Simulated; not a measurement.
# Ba2Sb4, a composed functional: a self-consistent calculation at fixed positions

Program: an electronic-structure code (development build), plane waves with its own PAW datasets. The cell is strained, with displaced atoms. It was generated, and needn't be a real material.

## Input

Lengths are in Å, energies in eV and positions fractional. Keys for the starting density, mixing and convergence are left out.

```yaml
crystal:
  lattice:
    - [5.316501, -0.05509, 0.059359]
    - [-0.046363, 4.443302, -0.036874]
    - [-1.834191, -0.0581, 9.554265]
  atoms:
    - { symbol: Ba, position: [0.409047, 0.233348, 0.278412] }
    - { symbol: Ba, position: [0.556497, 0.839138, 0.687092] }
    - { symbol: Sb, position: [0.844327, 0.259651, 0.009217] }
    - { symbol: Sb, position: [0.156315, 0.743759, 0.98419] }
    - { symbol: Sb, position: [0.0264, 0.306074, 0.610528] }
    - { symbol: Sb, position: [0.98244, 0.706207, 0.401977] }
kpoints:
  mp_grid: { grid: [2, 3, 1], shift: [0, 0, 0] }
magnetization:
  spin_polarized: false
scf:
  occupations: { method: gaussian, width: 0.0234 }
hamiltonian:
  pseudopotentials: { kind: paw }
  xc: { exchange: pbe, correlation: pbe, exx: { coeff: 0.179 } }
basis:
  ecutwfc: 420
```

## Result

The hybrid ran on the mesh above. Its free energy and density were then corrected to a 4×4×2 mesh, by adding the change that a PBE run showed between the two meshes.

- Free energy: -37856.4504 eV per cell, -6309.4084 eV per atom (its zero depends on the PAW datasets)
- Valence electrons: 80
- k-points at the start of the run: 4
- Spin: not polarised

Electrons near each atom are the smooth valence density's integral over a sphere (radii in Å: Ba 1.40, Sb 1.40). The spheres may overlap, only waves up to 11 Å⁻¹ are summed, and the values aren't ionic charges.

| Atom | Electrons |
|---|---|
| Ba 1 | 7.34 |
| Ba 2 | 7.35 |
| Sb 3 | 13.10 |
| Sb 4 | 13.07 |
| Sb 5 | 13.12 |
| Sb 6 | 13.12 |

Long-wave Fourier components of the smooth valence density, as the integral over the cell of the density times exp(-iG·r), in electrons:

| h k l | d, Å | Re | Im |
|---|---|---|---|
| 0 0 1 | 9.573 | 0.83 | 0.93 |
| 1 0 0 | 5.231 | 26.4 | -1.99 |
| 1 0 -1 | 4.978 | -0.57 | -0.48 |
| 0 0 2 | 4.787 | 19.3 | -1.77 |
| 0 1 0 | 4.442 | -4.58 | -0.58 |
| 1 0 1 | 4.281 | -3.76 | 0.89 |
| 0 1 -1 | 4.054 | 1.27 | -2.91 |
| 0 1 1 | 4.005 | 4.92 | -0.25 |
| 1 0 -2 | 3.893 | 22.2 | -0.51 |
| 1 -1 0 | 3.426 | -19.4 | 0.20 |
| 1 1 0 | 3.348 | 1.47 | 1.04 |
| 1 -1 -1 | 3.337 | 4.04 | 2.59 |
| 1 1 -1 | 3.292 | 8.82 | 0.38 |
| 0 1 -2 | 3.283 | 12.6 | 3.22 |

This state isn't known to be the ground state.
